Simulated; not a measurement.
# Pt7Eu2B2, r2SCAN: a self-consistent calculation at fixed positions

Program: an electronic-structure code (development build), plane waves with its own PAW datasets. The cell is a crystal's, with a point defect. It was generated, and needn't be a real material.

## Input

Lengths are in Å, energies in eV and positions fractional. Keys for the starting density, mixing and convergence are left out.

```yaml
crystal:
  lattice:
    - [2.791007, 4.888561, 0.039666]
    - [-2.80864, 4.898742, -0.004568]
    - [0.058592, 0.026841, 7.445399]
  atoms:
    - { symbol: Pt, position: [0.454418, 0.576761, 0.300146] }
    - { symbol: Pt, position: [0.521521, 0.040766, 0.3177] }
    - { symbol: Pt, position: [0.023654, 0.499356, 0.291642] }
    - { symbol: Pt, position: [0.063837, 0.435298, 0.724413] }
    - { symbol: Pt, position: [0.521305, 0.961498, 0.706024] }
    - { symbol: Eu, position: [0.018091, 0.98228, 0.475274] }
    - { symbol: Pt, position: [0.319364, 0.342552, 0.989892] }
    - { symbol: Pt, position: [0.659903, 0.668914, 0.025297] }
    - { symbol: Eu, position: [0.998371, 0.017088, 0.032493] }
    - { symbol: B, position: [0.288763, 0.352184, 0.507099] }
    - { symbol: B, position: [0.645192, 0.731651, 0.518978] }
kpoints:
  mp_grid: { grid: [4, 4, 3], shift: [0.5, 0.5, 0.0] }
magnetization:
  spin_polarized: false
scf:
  occupations: { method: fermi_dirac }
  lower_state_search: standard
hamiltonian:
  pseudopotentials: { kind: paw }
  xc: r2scan
basis:
  ecutwfc: 500
```

## Result

- Free energy: -105620.8003 eV per cell, -9601.8909 eV per atom (its zero depends on the PAW datasets)
- Energy extrapolated to zero smearing: -105620.6466 eV per cell
- Valence electrons: 166
- k-points at the start of the run: 24
- Spin: not polarised

Electrons near each atom are the smooth valence density's integral over a sphere (radii in Å: Pt 1.40, Eu 1.40, B 1.15). The spheres may overlap, only waves up to 11 Å⁻¹ are summed, and the values aren't ionic charges.

| Atom | Electrons |
|---|---|
| Pt 1 | 17.18 |
| Pt 2 | 17.27 |
| Pt 3 | 17.25 |
| Pt 4 | 17.31 |
| Pt 5 | 17.35 |
| Eu 6 | 14.78 |
| Pt 7 | 17.12 |
| Pt 8 | 17.02 |
| Eu 9 | 14.61 |
| B 10 | 3.21 |
| B 11 | 3.35 |

Long-wave Fourier components of the smooth valence density, as its integral over the cell times exp(-iG·r), in electrons:

| h k l | d, Å | Re | Im |
|---|---|---|---|
| 0 0 1 | 7.445 | 4.13 | -21.0 |
| 1 1 0 | 4.894 | -34.6 | 1.61 |
| 0 1 0 | 4.868 | -3.58 | 1.84 |
| 1 0 0 | 4.852 | -5.10 | -10.8 |
| 1 1 1 | 4.103 | 2.10 | -21.6 |
| 1 0 1 | 4.098 | -1.74 | 9.46 |
| 0 1 -1 | 4.093 | -20.0 | -12.2 |
| 1 1 -1 | 4.076 | -3.57 | 15.6 |
| 0 1 1 | 4.055 | -5.17 | 5.88 |
| 1 0 -1 | 4.033 | -5.41 | -5.02 |
| 0 0 2 | 3.722 | -3.27 | 8.80 |
| 1 0 2 | 2.978 | 18.0 | -2.34 |
| 1 1 2 | 2.973 | 24.0 | 0.96 |
| 0 1 -2 | 2.971 | 13.9 | 5.31 |

This state isn't known to be the ground state.
